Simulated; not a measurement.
# Eu2Ge2Se8Cd2, r2SCAN: a self-consistent calculation at fixed positions

Program: an electronic-structure code (development build), plane waves with its own PAW datasets. The cell is strained, with displaced atoms. It was generated, and needn't be a real material.

## Input

Lengths are in Å, energies in eV and positions fractional. Keys for the starting density, mixing and convergence are left out.

```yaml
crystal:
  lattice:
    - [-10.721072, 0.080577, 0.052239]
    - [0.023608, -5.387034, 3.349932]
    - [-0.056033, 5.443621, 3.44004]
  atoms:
    - { symbol: Eu, position: [0.520399, 0.634223, 0.656912] }
    - { symbol: Eu, position: [0.000566, 0.634797, 0.649172] }
    - { symbol: Ge, position: [0.237058, 0.950231, 0.369378] }
    - { symbol: Ge, position: [0.755851, 0.366969, 0.981091] }
    - { symbol: Se, position: [0.255575, 0.31129, 0.449144] }
    - { symbol: Se, position: [0.728581, 0.429238, 0.312863] }
    - { symbol: Se, position: [0.411224, 0.703583, 0.176266] }
    - { symbol: Se, position: [0.59901, 0.169706, 0.740248] }
    - { symbol: Se, position: [0.044987, 0.699611, 0.16847] }
    - { symbol: Se, position: [0.931597, 0.127065, 0.714893] }
    - { symbol: Se, position: [0.762137, 0.734068, 0.903281] }
    - { symbol: Se, position: [0.250482, 0.916336, 0.757568] }
    - { symbol: Cd, position: [0.255309, 0.364834, 0.994041] }
    - { symbol: Cd, position: [0.744587, 0.040399, 0.3432] }
kpoints:
  mp_grid: { grid: [2, 3, 3], shift: [0.5, 0.5, 0.0] }
magnetization:
  spin_polarized: false
scf:
  occupations: { method: fermi_dirac, width: 0.0464 }
  lower_state_search: standard
hamiltonian:
  pseudopotentials: { kind: paw }
  xc: r2scan
basis:
  ecutwfc: 500
```

## Result

- Free energy: -86523.7551 eV per cell, -6180.2682 eV per atom (its zero depends on the PAW datasets)
- Energy extrapolated to zero smearing: -86523.6980 eV per cell
- Valence electrons: 230
- k-points at the start of the run: 9
- Spin: not polarised

Electrons near each atom are the smooth valence density's integral over a sphere (radii in Å: Eu 1.40, Ge 1.40, Se 1.40, Cd 1.40). The spheres may overlap, only waves up to 11 Å⁻¹ are summed, and the values aren't ionic charges.

| Atom | Electrons |
|---|---|
| Eu 1 | 14.63 |
| Eu 2 | 14.64 |
| Ge 3 | 13.13 |
| Ge 4 | 13.49 |
| Se 5 | 15.24 |
| Se 6 | 15.49 |
| Se 7 | 15.07 |
| Se 8 | 15.12 |
| Se 9 | 14.95 |
| Se 10 | 14.99 |
| Se 11 | 15.10 |
| Se 12 | 15.05 |
| Cd 13 | 18.65 |
| Cd 14 | 18.65 |

Long-wave Fourier components of the smooth valence density, as the integral over the cell of the density times exp(-iG·r), in electrons:

| h k l | d, Å | Re | Im |
|---|---|---|---|
| 1 0 0 | 10.720 | 2.20 | 4.75 |
| 0 0 1 | 5.795 | -1.48 | 9.26 |
| 0 1 0 | 5.710 | -8.55 | 4.46 |
| 0 1 -1 | 5.414 | -28.5 | -1.60 |
| 2 0 0 | 5.360 | -55.3 | -2.73 |
| 1 0 1 | 5.132 | -5.89 | 6.05 |
| 1 0 -1 | 5.064 | 6.25 | 2.17 |
| 1 1 0 | 5.040 | 15.6 | 3.28 |
| 1 -1 0 | 5.039 | -6.11 | -7.04 |
| 1 -1 1 | 4.862 | 6.89 | 8.32 |
| 1 1 -1 | 4.804 | -14.1 | 8.28 |
| 2 0 1 | 3.967 | -8.99 | 39.0 |
| 2 1 0 | 3.908 | -20.8 | 42.1 |
| 2 -1 0 | 3.908 | -7.36 | -41.1 |

This state isn't known to be the ground state. Spin polarisation was switched off, and a magnetic state may lie much lower.
